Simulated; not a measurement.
# P10Gd2, PBE: a self-consistent calculation at fixed positions

Program: an electronic-structure code (development build), plane waves with its own PAW datasets. The cell is a slab in vacuum. It was generated, and needn't be a real material.

## Input

Lengths are in Å, energies in eV and positions fractional. Keys for the starting density, mixing and convergence are left out.

```yaml
crystal:
  lattice:
    - [6.38513, 0.0, 0.0]
    - [-0.224623, 9.34394, 0.0]
    - [0.0, 0.0, 13.149051]
  atoms:
    - { symbol: P, position: [0.043817, 0.235605, 0.069162] }
    - { symbol: P, position: [0.68733, 0.736998, 0.135066] }
    - { symbol: P, position: [0.873182, 0.604117, 0.010583] }
    - { symbol: P, position: [0.823333, 0.106174, 0.146543] }
    - { symbol: P, position: [0.857266, 0.412081, 0.13586] }
    - { symbol: P, position: [0.92068, 0.884502, 0.040209] }
    - { symbol: P, position: [0.258959, 0.542665, 0.198231] }
    - { symbol: P, position: [0.99799, 0.046948, 0.275956] }
    - { symbol: P, position: [0.981929, 0.45898, 0.292449] }
    - { symbol: P, position: [0.311294, 0.96003, 0.198547] }
    - { symbol: Gd, position: [0.434218, 0.233147, 0.141416] }
    - { symbol: Gd, position: [0.350006, 0.747803, 0.019478] }
kpoints:
  mp_grid: { grid: [3, 2, 1], shift: [0.5, 0.5, 0.0] }
magnetization:
  spin_polarized: false
scf:
  occupations: { method: fermi_dirac }
  lower_state_search: "off"
hamiltonian:
  pseudopotentials: { kind: paw }
  xc: pbe
basis:
  ecutwfc: 420
```

## Result

- Free energy: -26204.3569 eV per cell, -2183.6964 eV per atom (its zero depends on the PAW datasets)
- Energy extrapolated to zero smearing: -26203.4381 eV per cell
- Valence electrons: 86
- k-points at the start of the run: 3
- Spin: not polarised

Electrons near each atom are the smooth valence density's integral over a sphere (radii in Å: P 1.39, Gd 1.40). The spheres may overlap, only waves up to 11 Å⁻¹ are summed, and the values aren't ionic charges.

| Atom | Electrons |
|---|---|
| P 1 | 4.78 |
| P 2 | 4.38 |
| P 3 | 4.27 |
| P 4 | 4.91 |
| P 5 | 4.60 |
| P 6 | 4.23 |
| P 7 | 4.21 |
| P 8 | 4.38 |
| P 9 | 4.30 |
| P 10 | 4.23 |
| Gd 11 | 15.87 |
| Gd 12 | 15.82 |

Long-wave Fourier components of the smooth valence density, as its integral over the cell times exp(-iG·r), in electrons:

| h k l | d, Å | Re | Im |
|---|---|---|---|
| 0 0 1 | 13.149 | 51.7 | -48.4 |
| 0 1 0 | 9.344 | 1.10 | 0.58 |
| 0 1 1 | 7.617 | -11.2 | 6.37 |
| 0 1 -1 | 7.617 | 12.6 | 10.1 |
| 0 0 2 | 6.574 | 6.19 | -38.3 |
| 1 0 0 | 6.383 | -3.85 | -11.8 |
| 1 0 1 | 5.742 | -13.7 | -6.81 |
| 1 0 -1 | 5.742 | -3.37 | -9.94 |
| 0 1 2 | 5.377 | -11.9 | 17.1 |
| 0 1 -2 | 5.377 | 9.06 | 22.6 |
| 1 -1 0 | 5.331 | -6.44 | -0.53 |
| 1 1 0 | 5.213 | 1.92 | -2.67 |
| 1 -1 1 | 4.940 | -9.25 | 0.54 |
| 1 -1 -1 | 4.940 | -1.63 | 0.46 |

This state isn't known to be the ground state.
